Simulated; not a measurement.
# Li4F8Yb4, PBE: a self-consistent calculation at fixed positions

Program: an electronic-structure code (development build), plane waves with its own PAW datasets. The cell is a known structure type with other elements put in, at an estimated volume. It was generated, and needn't be a real material.

## Input

Lengths are in Å, energies in eV and positions fractional. Keys for the starting density, mixing and convergence are left out.

```yaml
crystal:
  lattice:
    - [5.343077, 0.0, 0.0]
    - [2.671539, -5.113957, 0.0]
    - [0.616553, 0.0, -7.1771]
  atoms:
    - { symbol: Li, position: [0.406, 0.618, 0.649] }
    - { symbol: Li, position: [0.976, 0.618, 0.851] }
    - { symbol: Li, position: [0.594, 0.382, 0.351] }
    - { symbol: Li, position: [0.024, 0.382, 0.149] }
    - { symbol: F, position: [0.682, 0.636, 0.75] }
    - { symbol: F, position: [0.318, 0.364, 0.25] }
    - { symbol: Yb, position: [0.6754, 0.179, 0.9287] }
    - { symbol: Yb, position: [0.1456, 0.179, 0.5713] }
    - { symbol: Yb, position: [0.3246, 0.821, 0.0713] }
    - { symbol: Yb, position: [0.8544, 0.821, 0.4287] }
    - { symbol: F, position: [0.116, 0.768, 0.75] }
    - { symbol: F, position: [0.884, 0.232, 0.25] }
    - { symbol: F, position: [0.581, 0.276, 0.584] }
    - { symbol: F, position: [0.143, 0.276, 0.916] }
    - { symbol: F, position: [0.419, 0.724, 0.416] }
    - { symbol: F, position: [0.857, 0.724, 0.084] }
kpoints:
  mp_grid: { grid: [4, 4, 3], shift: [0.0, 0.5, 0.5] }
magnetization:
  spin_polarized: false
scf:
  occupations: { method: fermi_dirac }
  lower_state_search: "off"
hamiltonian:
  pseudopotentials: { kind: paw }
  xc: pbe
basis:
  ecutwfc: 420
```

## Result

- Free energy: -62478.3428 eV per cell, -3904.8964 eV per atom (its zero depends on the PAW datasets)
- Energy extrapolated to zero smearing: -62478.2397 eV per cell
- Valence electrons: 164
- k-points at the start of the run: 16
- Spin: not polarised

Electrons near each atom are the smooth valence density's integral over a sphere (radii in Å: Li 1.40, F 0.96, Yb 1.40). The spheres may overlap, only waves up to 11 Å⁻¹ are summed, and the values aren't ionic charges.

| Atom | Electrons |
|---|---|
| Li 1 | 6.57 |
| Li 2 | 6.57 |
| Li 3 | 6.57 |
| Li 4 | 6.57 |
| F 5 | 6.73 |
| F 6 | 6.73 |
| Yb 7 | 22.11 |
| Yb 8 | 22.11 |
| Yb 9 | 22.11 |
| Yb 10 | 22.11 |
| F 11 | 6.83 |
| F 12 | 6.83 |
| F 13 | 6.74 |
| F 14 | 6.74 |
| F 15 | 6.74 |
| F 16 | 6.74 |

Long-wave Fourier components of the smooth valence density, as its integral over the cell times exp(-iG·r), in electrons:

| h k l | d, Å | Re | Im |
|---|---|---|---|
| 0 1 0 | 5.114 | 16.9 | 0.00 |
| 1 0 0 | 4.722 | 8.04 | 0.00 |
| 1 1 0 | 4.722 | 8.04 | 0.00 |
| 0 1 1 | 4.165 | 15.8 | 0.00 |
| 0 1 -1 | 4.165 | -15.8 | 0.00 |
| 1 0 1 | 4.090 | -17.5 | 0.00 |
| 1 1 1 | 4.090 | 17.5 | 0.00 |
| 1 0 -1 | 3.814 | -14.1 | 0.00 |
| 1 1 -1 | 3.814 | 14.1 | 0.00 |
| 0 0 2 | 3.589 | 30.9 | 0.00 |
| 1 0 2 | 2.968 | -35.7 | 0.00 |
| 1 1 2 | 2.968 | -35.7 | 0.00 |
| 0 1 2 | 2.938 | 23.2 | 0.00 |
| 0 1 -2 | 2.938 | 23.2 | 0.00 |

This state isn't known to be the ground state.
